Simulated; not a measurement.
# FeF3, PBEsol +U: a self-consistent calculation at fixed positions

Program: an electronic-structure code (development build), plane waves with its own PAW datasets. The cell is a known structure type with other elements put in, at an estimated volume. It was generated, and needn't be a real material.

## Input

Lengths are in Å, energies in eV and positions fractional. Keys for the starting density, mixing and convergence are left out.

```yaml
crystal:
  lattice:
    - [3.93328892, 0.0, 0.0]
    - [0.0, 3.93328892, 0.0]
    - [0.0, 0.0, 3.93328892]
  atoms:
    - { symbol: Fe, position: [0.0, 0.0, 0.0], spin: 5.0 }
    - { symbol: F, position: [0.5, 0.0, 0.0] }
    - { symbol: F, position: [0.0, 0.5, 0.0] }
    - { symbol: F, position: [0.0, 0.0, 0.5] }
kpoints:
  mp_grid: { grid: [5, 5, 5], shift: [0.5, 0.5, 0.5] }
magnetization:
  spin_polarized: true
scf:
  occupations: { method: gaussian, width: 0.0554 }
hamiltonian:
  pseudopotentials: { kind: paw }
  xc: pbesol
  hubbard:
    projectors: all-electron-ortho-atomic
    sites: [{ species: Fe, l: d, u_eff: 6.35 }]
basis:
  ecutwfc: 420
```

## Result

- Free energy: -6848.1122 eV per cell, -1712.0280 eV per atom (its zero depends on the PAW datasets)
- Energy extrapolated to zero smearing: -6848.1122 eV per cell
- Valence electrons: 37
- k-points at the start of the run: 10
- Spin: collinear
- Total spin moment of the cell: about 5.0 μB

Electrons near each atom are the smooth valence density's integral over a sphere (radii in Å: Fe 1.40, F 0.96). The spheres may overlap, only waves up to 11 Å⁻¹ are summed, and the values aren't ionic charges. The spin moments are the program's own, from other spheres that don't overlap.

| Atom | Electrons | Spin moment, μB |
|---|---|---|
| Fe 1 | 15.55 | 4.16 |
| F 2 | 6.73 | 0.14 |
| F 3 | 6.73 | 0.14 |
| F 4 | 6.73 | 0.14 |

Eigenvalues of the Hubbard occupation matrices (spin up; spin down):

- Fe 1 3d: 0.99 0.99 0.99 0.99 0.99; 0.07 0.07 0.07 0.17 0.17

Long-wave Fourier components of the smooth valence density, as its integral over the cell times exp(-iG·r), in electrons:

| h k l | d, Å | Re | Im |
|---|---|---|---|
| 0 0 1 | 3.933 | 18.5 | 0.00 |
| 0 1 0 | 3.933 | 18.5 | 0.00 |
| 1 0 0 | 3.933 | 18.5 | 0.00 |
| 0 1 1 | 2.781 | 5.25 | 0.00 |
| 0 1 -1 | 2.781 | 5.25 | 0.00 |
| 1 0 1 | 2.781 | 5.25 | 0.00 |
| 1 0 -1 | 2.781 | 5.25 | 0.00 |
| 1 1 0 | 2.781 | 5.25 | 0.00 |
| 1 -1 0 | 2.781 | 5.25 | 0.00 |
| 1 1 1 | 2.271 | -4.31 | 0.00 |
| 1 1 -1 | 2.271 | -4.31 | 0.00 |
| 1 -1 1 | 2.271 | -4.31 | 0.00 |
| 1 -1 -1 | 2.271 | -4.31 | 0.00 |
| 0 0 2 | 1.967 | 19.9 | 0.00 |

This state isn't known to be the ground state.
